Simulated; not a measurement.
# PdF3, PBE0: a self-consistent calculation at fixed positions

Program: an electronic-structure code (development build), plane waves with its own PAW datasets. The system is an isolated atom, molecule or cluster in a periodic box.

## Input

Lengths are in Å, energies in eV and positions fractional. Keys for the starting density, mixing and convergence are left out.

```yaml
crystal:
  lattice:
    - [10.088583, 0.0, 0.0]
    - [0.0, 9.007969, 0.0]
    - [0.0, 0.0, 9.379713]
  atoms:
    - { symbol: Pd, position: [0.467402123, 0.421927354, 0.485119675], spin: 1 }
    - { symbol: F, position: [0.362412991, 0.405888771, 0.610197725] }
    - { symbol: F, position: [0.637587009, 0.438117079, 0.553867012] }
    - { symbol: F, position: [0.428045189, 0.594111229, 0.389802275] }
kpoints:
  mp_grid: { grid: [1, 1, 1], shift: [0, 0, 0] }
magnetization:
  spin_polarized: true
scf:
  occupations: { method: cold, width: 0.019 }
hamiltonian:
  pseudopotentials: { kind: paw }
  xc: pbe0
basis:
  ecutwfc: 420
```

## Result

- Free energy: -9391.9267 eV per cell, -2347.9817 eV per atom (its zero depends on the PAW datasets)
- Valence electrons: 39
- k-points at the start of the run: 1
- Spin: collinear
- Total spin moment of the cell: about 1.0 μB

Electrons near each atom are the smooth valence density's integral over a sphere (radii in Å: Pd 1.40, F 0.96). The spheres may overlap, only waves up to 11 Å⁻¹ are summed, and the values aren't ionic charges. The spin moments are the program's own, from other spheres that don't overlap.

| Atom | Electrons | Spin moment, μB |
|---|---|---|
| Pd 1 | 18.66 | 0.40 |
| F 2 | 6.98 | 0.05 |
| F 3 | 6.71 | 0.17 |
| F 4 | 6.71 | 0.14 |

Long-wave Fourier components of the smooth valence density, as its integral over the cell times exp(-iG·r), in electrons:

| h k l | d, Å | Re | Im |
|---|---|---|---|
| 1 0 0 | 10.089 | -31.7 | -6.37 |
| 0 0 1 | 9.380 | -33.8 | 0.76 |
| 0 1 0 | 9.008 | -32.6 | -10.3 |
| 1 0 1 | 6.869 | 27.1 | 5.63 |
| 1 0 -1 | 6.869 | 28.5 | 3.44 |
| 1 1 0 | 6.719 | 25.8 | 12.7 |
| 1 -1 0 | 6.719 | 27.2 | -3.17 |
| 0 1 1 | 6.497 | 33.4 | 8.94 |
| 0 1 -1 | 6.497 | 23.4 | 10.5 |
| 1 1 1 | 5.462 | -25.6 | -13.8 |
| 1 1 -1 | 5.462 | -20.0 | -8.19 |
| 1 -1 1 | 5.462 | -19.5 | 5.64 |
| 1 -1 -1 | 5.462 | -28.1 | 3.13 |
| 2 0 0 | 5.044 | 15.5 | 11.0 |

This state isn't known to be the ground state.
